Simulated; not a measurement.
# Mn16Sb15, PBE: a self-consistent calculation at fixed positions

Program: an electronic-structure code (development build), plane waves with its own PAW datasets. The cell is a crystal's, with a point defect. It was generated, and needn't be a real material.

## Input

Lengths are in Å, energies in eV and positions fractional. Keys for the starting density, mixing and convergence are left out.

```yaml
crystal:
  lattice:
    - [4.130215, -0.204898, -6.111449]
    - [2.312999, 11.068354, 0.555766]
    - [5.921708, -3.193363, 5.790154]
  atoms:
    - { symbol: Mn, position: [0.004524, 0.996129, 0.996111] }
    - { symbol: Mn, position: [0.502282, 0.500475, 0.509303] }
    - { symbol: Mn, position: [0.250633, 0.751817, 0.243896] }
    - { symbol: Mn, position: [0.372238, 0.124042, 0.376227] }
    - { symbol: Mn, position: [0.756016, 0.246118, 0.744272] }
    - { symbol: Mn, position: [0.120419, 0.370966, 0.125744] }
    - { symbol: Mn, position: [0.873176, 0.621887, 0.872854] }
    - { symbol: Mn, position: [0.625554, 0.874275, 0.617081] }
    - { symbol: Mn, position: [0.564636, 0.683971, 0.062891] }
    - { symbol: Mn, position: [0.699358, 0.062994, 0.186197] }
    - { symbol: Mn, position: [0.061059, 0.190944, 0.566898] }
    - { symbol: Mn, position: [0.807984, 0.435126, 0.322942] }
    - { symbol: Mn, position: [0.186762, 0.560816, 0.688405] }
    - { symbol: Mn, position: [0.947706, 0.813724, 0.446722] }
    - { symbol: Mn, position: [0.306973, 0.935052, 0.806381] }
    - { symbol: Mn, position: [0.429813, 0.314362, 0.934798] }
    - { symbol: Sb, position: [0.305056, 0.733671, 0.55049] }
    - { symbol: Sb, position: [0.048865, 0.986196, 0.295741] }
    - { symbol: Sb, position: [0.17368, 0.362416, 0.425619] }
    - { symbol: Sb, position: [0.557625, 0.487237, 0.797848] }
    - { symbol: Sb, position: [0.924925, 0.610158, 0.185239] }
    - { symbol: Sb, position: [0.675553, 0.859567, 0.925868] }
    - { symbol: Sb, position: [0.423131, 0.11422, 0.683578] }
    - { symbol: Sb, position: [0.574221, 0.884032, 0.326179] }
    - { symbol: Sb, position: [0.320757, 0.132163, 0.069164] }
    - { symbol: Sb, position: [0.077991, 0.385117, 0.81923] }
    - { symbol: Sb, position: [0.449649, 0.511215, 0.193064] }
    - { symbol: Sb, position: [0.81798, 0.632983, 0.562387] }
    - { symbol: Sb, position: [0.941957, 0.009, 0.693251] }
    - { symbol: Sb, position: [0.698792, 0.258565, 0.444894] }
    - { symbol: Sb, position: [0.196127, 0.764538, 0.951077] }
kpoints:
  mp_grid: { grid: [3, 2, 2], shift: [0.5, 0.5, 0.5] }
magnetization:
  spin_polarized: false
scf:
  occupations: { method: gaussian, width: 0.022 }
  lower_state_search: "off"
hamiltonian:
  pseudopotentials: { kind: paw }
  xc: pbe
basis:
  ecutwfc: 420
```

## Result

- Free energy: -159622.5614 eV per cell, -5149.1149 eV per atom (its zero depends on the PAW datasets)
- Energy extrapolated to zero smearing: -159622.5459 eV per cell
- Valence electrons: 465
- k-points at the start of the run: 6
- Spin: not polarised

Electrons near each atom are the smooth valence density's integral over a sphere (radii in Å: Mn 1.40, Sb 1.40). The spheres may overlap, only waves up to 11 Å⁻¹ are summed, and the values aren't ionic charges.

| Atom | Electrons |
|---|---|
| Mn 1 | 14.24 |
| Mn 2 | 14.29 |
| Mn 3 | 14.26 |
| Mn 4 | 14.21 |
| Mn 5 | 14.10 |
| Mn 6 | 14.12 |
| Mn 7 | 14.20 |
| Mn 8 | 14.29 |
| Mn 9 | 14.23 |
| Mn 10 | 14.07 |
| Mn 11 | 14.23 |
| Mn 12 | 14.22 |
| Mn 13 | 14.21 |
| Mn 14 | 14.24 |
| Mn 15 | 14.23 |
| Mn 16 | 14.15 |
| Sb 17 | 13.06 |
| Sb 18 | 13.07 |
| Sb 19 | 13.07 |
| Sb 20 | 13.09 |
| Sb 21 | 13.02 |
| Sb 22 | 13.03 |
| Sb 23 | 13.06 |
| Sb 24 | 13.06 |
| Sb 25 | 13.05 |
| Sb 26 | 13.08 |
| Sb 27 | 13.04 |
| Sb 28 | 13.07 |
| Sb 29 | 13.08 |
| Sb 30 | 13.09 |
| Sb 31 | 13.07 |

Long-wave Fourier components of the smooth valence density, as its integral over the cell times exp(-iG·r), in electrons:

| h k l | d, Å | Re | Im |
|---|---|---|---|
| 0 1 0 | 11.127 | -1.49 | 14.1 |
| 0 0 1 | 8.626 | -15.8 | 6.24 |
| 0 1 -1 | 7.496 | -4.86 | 12.9 |
| 1 0 0 | 7.287 | -1.80 | -12.3 |
| 0 1 1 | 6.295 | 6.00 | 11.9 |
| 1 1 0 | 6.148 | -10.1 | -0.57 |
| 1 -1 0 | 6.045 | 14.1 | -4.37 |
| 1 0 -1 | 6.034 | -1.91 | -15.5 |
| 1 1 -1 | 5.646 | -10.4 | 0.08 |
| 0 2 0 | 5.564 | 12.6 | 3.24 |
| 1 0 1 | 5.193 | -5.80 | -14.1 |
| 0 2 -1 | 5.109 | 11.4 | 3.70 |
| 1 -1 -1 | 5.018 | 14.3 | -3.39 |
| 1 -1 1 | 4.886 | 11.1 | -6.69 |

This state isn't known to be the ground state.
